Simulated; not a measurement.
# Zn12Lu, r2SCAN: a self-consistent calculation at fixed positions

Program: an electronic-structure code (development build), plane waves with its own PAW datasets. The cell is a known structure type with other elements put in, then strained and with its atoms displaced. It was generated, and needn't be a real material.

## Input

Lengths are in Å, energies in eV and positions fractional. Keys for the starting density, mixing and convergence are left out.

```yaml
crystal:
  lattice:
    - [0.044507, -0.0894, 5.036126]
    - [4.440291, -4.238135, 2.632874]
    - [4.475904, 4.318255, -2.556554]
  atoms:
    - { symbol: Zn, position: [0.516711, 0.998893, 0.482419] }
    - { symbol: Zn, position: [0.47412, 0.515093, 0.033256] }
    - { symbol: Zn, position: [0.000839, 0.011381, 0.51708] }
    - { symbol: Zn, position: [0.005275, 0.504303, 0.026106] }
    - { symbol: Lu, position: [0.998418, 0.009186, 0.991737] }
    - { symbol: Zn, position: [0.00272, 0.344533, 0.328295] }
    - { symbol: Zn, position: [0.385363, 0.616739, 0.342956] }
    - { symbol: Zn, position: [0.986135, 0.624295, 0.649664] }
    - { symbol: Zn, position: [0.665546, 0.352198, 0.632621] }
    - { symbol: Zn, position: [0.503779, 0.752263, 0.778578] }
    - { symbol: Zn, position: [0.242352, 0.209642, 0.764602] }
    - { symbol: Zn, position: [0.515703, 0.194243, 0.246006] }
    - { symbol: Zn, position: [0.776816, 0.754634, 0.226377] }
kpoints:
  mp_grid: { grid: [4, 3, 3], shift: [0.0, 0.0, 0.0] }
magnetization:
  spin_polarized: false
scf:
  occupations: { method: fermi_dirac }
  lower_state_search: "off"
hamiltonian:
  pseudopotentials: { kind: paw }
  xc: r2scan
basis:
  ecutwfc: 500
```

## Result

- Free energy: -54651.7855 eV per cell, -4203.9835 eV per atom (its zero depends on the PAW datasets)
- Energy extrapolated to zero smearing: -54651.7194 eV per cell
- Valence electrons: 169
- k-points at the start of the run: 19
- Spin: not polarised

Electrons near each atom are the smooth valence density's integral over a sphere (radii in Å: Zn 1.40, Lu 1.40). The spheres may overlap, only waves up to 11 Å⁻¹ are summed, and the values aren't ionic charges.

| Atom | Electrons |
|---|---|
| Zn 1 | 11.73 |
| Zn 2 | 11.68 |
| Zn 3 | 11.76 |
| Zn 4 | 11.82 |
| Lu 5 | 22.80 |
| Zn 6 | 11.56 |
| Zn 7 | 11.56 |
| Zn 8 | 11.37 |
| Zn 9 | 11.55 |
| Zn 10 | 11.46 |
| Zn 11 | 11.52 |
| Zn 12 | 11.78 |
| Zn 13 | 11.63 |

Long-wave Fourier components of the smooth valence density, as its integral over the cell times exp(-iG·r), in electrons:

| h k l | d, Å | Re | Im |
|---|---|---|---|
| 0 0 1 | 6.196 | 2.11 | -4.82 |
| 0 1 0 | 6.080 | 0.93 | -2.45 |
| 0 1 1 | 4.457 | -4.49 | 8.91 |
| 1 1 0 | 4.417 | 4.78 | -3.86 |
| 1 1 -1 | 4.396 | -0.34 | -3.52 |
| 1 0 -1 | 4.349 | 8.35 | -9.00 |
| 1 0 0 | 4.259 | 10.1 | 3.01 |
| 0 1 -1 | 4.231 | -2.89 | -0.34 |
| 1 2 0 | 3.139 | 12.0 | -0.47 |
| 1 0 -2 | 3.121 | 11.6 | 6.98 |
| 1 1 1 | 3.118 | 22.4 | 2.08 |
| 0 0 2 | 3.098 | 5.17 | -4.47 |
| 1 1 -2 | 3.096 | 21.4 | 3.44 |
| 1 2 -1 | 3.090 | 13.3 | -6.35 |

This state isn't known to be the ground state.
